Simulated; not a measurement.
# B2Na2P4K4, PBE: a self-consistent calculation at fixed positions

Program: an electronic-structure code (development build), plane waves with its own PAW datasets. The cell is a slab in vacuum. It was generated, and needn't be a real material.

## Input

Lengths are in Å, energies in eV and positions fractional. Keys for the starting density, mixing and convergence are left out.

```yaml
crystal:
  lattice:
    - [10.97724, 0.0, 0.0]
    - [1.529526, 9.665404, 0.0]
    - [0.0, 0.0, 11.384748]
  atoms:
    - { symbol: B, position: [0.034381, 0.332874, 0.232203] }
    - { symbol: Na, position: [0.864457, 0.590535, 0.040102] }
    - { symbol: Na, position: [0.156194, 0.693499, 0.167334] }
    - { symbol: P, position: [0.380281, 0.749451, 0.039001] }
    - { symbol: P, position: [0.64716, 0.538375, 0.158306] }
    - { symbol: K, position: [0.826899, 0.24424, 0.065883] }
    - { symbol: K, position: [0.201863, 0.04171, 0.134377] }
    - { symbol: B, position: [0.516007, 0.644304, 0.101364] }
    - { symbol: P, position: [0.116251, 0.419532, 0.118671] }
    - { symbol: P, position: [0.931576, 0.863105, 0.068826] }
    - { symbol: K, position: [0.420743, 0.361861, 0.078478] }
    - { symbol: K, position: [0.608802, 0.929353, 0.128429] }
kpoints:
  mp_grid: { grid: [2, 2, 1], shift: [0.0, 0.0, 0.0] }
magnetization:
  spin_polarized: false
scf:
  occupations: { method: fermi_dirac }
  lower_state_search: "off"
hamiltonian:
  pseudopotentials: { kind: paw }
  xc: pbe
basis:
  ecutwfc: 420
```

## Result

- Free energy: -12455.1452 eV per cell, -1037.9288 eV per atom (its zero depends on the PAW datasets)
- Energy extrapolated to zero smearing: -12454.9393 eV per cell
- Valence electrons: 80
- k-points at the start of the run: 4
- Spin: not polarised

Electrons near each atom are the smooth valence density's integral over a sphere (radii in Å: B 1.15, Na 1.40, P 1.39, K 1.40). The spheres may overlap, only waves up to 11 Å⁻¹ are summed, and the values aren't ionic charges.

| Atom | Electrons |
|---|---|
| B 1 | 2.42 |
| Na 2 | 8.22 |
| Na 3 | 8.23 |
| P 4 | 4.52 |
| P 5 | 4.61 |
| K 6 | 7.80 |
| K 7 | 7.80 |
| B 8 | 3.02 |
| P 9 | 4.52 |
| P 10 | 4.02 |
| K 11 | 7.80 |
| K 12 | 7.80 |

Long-wave Fourier components of the smooth valence density, as the integral over the cell of the density times exp(-iG·r), in electrons:

| h k l | d, Å | Re | Im |
|---|---|---|---|
| 0 0 1 | 11.385 | 57.0 | -44.5 |
| 1 0 0 | 10.842 | 4.87 | -0.90 |
| 0 1 0 | 9.665 | -8.75 | 6.71 |
| 1 0 1 | 7.851 | -2.76 | -0.43 |
| 1 0 -1 | 7.851 | 6.57 | 5.81 |
| 1 1 0 | 7.850 | -0.18 | -3.93 |
| 0 1 1 | 7.368 | -2.92 | 8.25 |
| 0 1 -1 | 7.368 | -9.89 | 1.61 |
| 1 -1 0 | 6.713 | -3.63 | -1.08 |
| 1 1 1 | 6.463 | -1.76 | -1.35 |
| 1 1 -1 | 6.463 | 2.37 | -2.23 |
| 1 -1 1 | 5.782 | -0.91 | 0.09 |
| 1 -1 -1 | 5.782 | -2.34 | -5.29 |
| 0 0 2 | 5.692 | 13.9 | -52.1 |

This state isn't known to be the ground state.
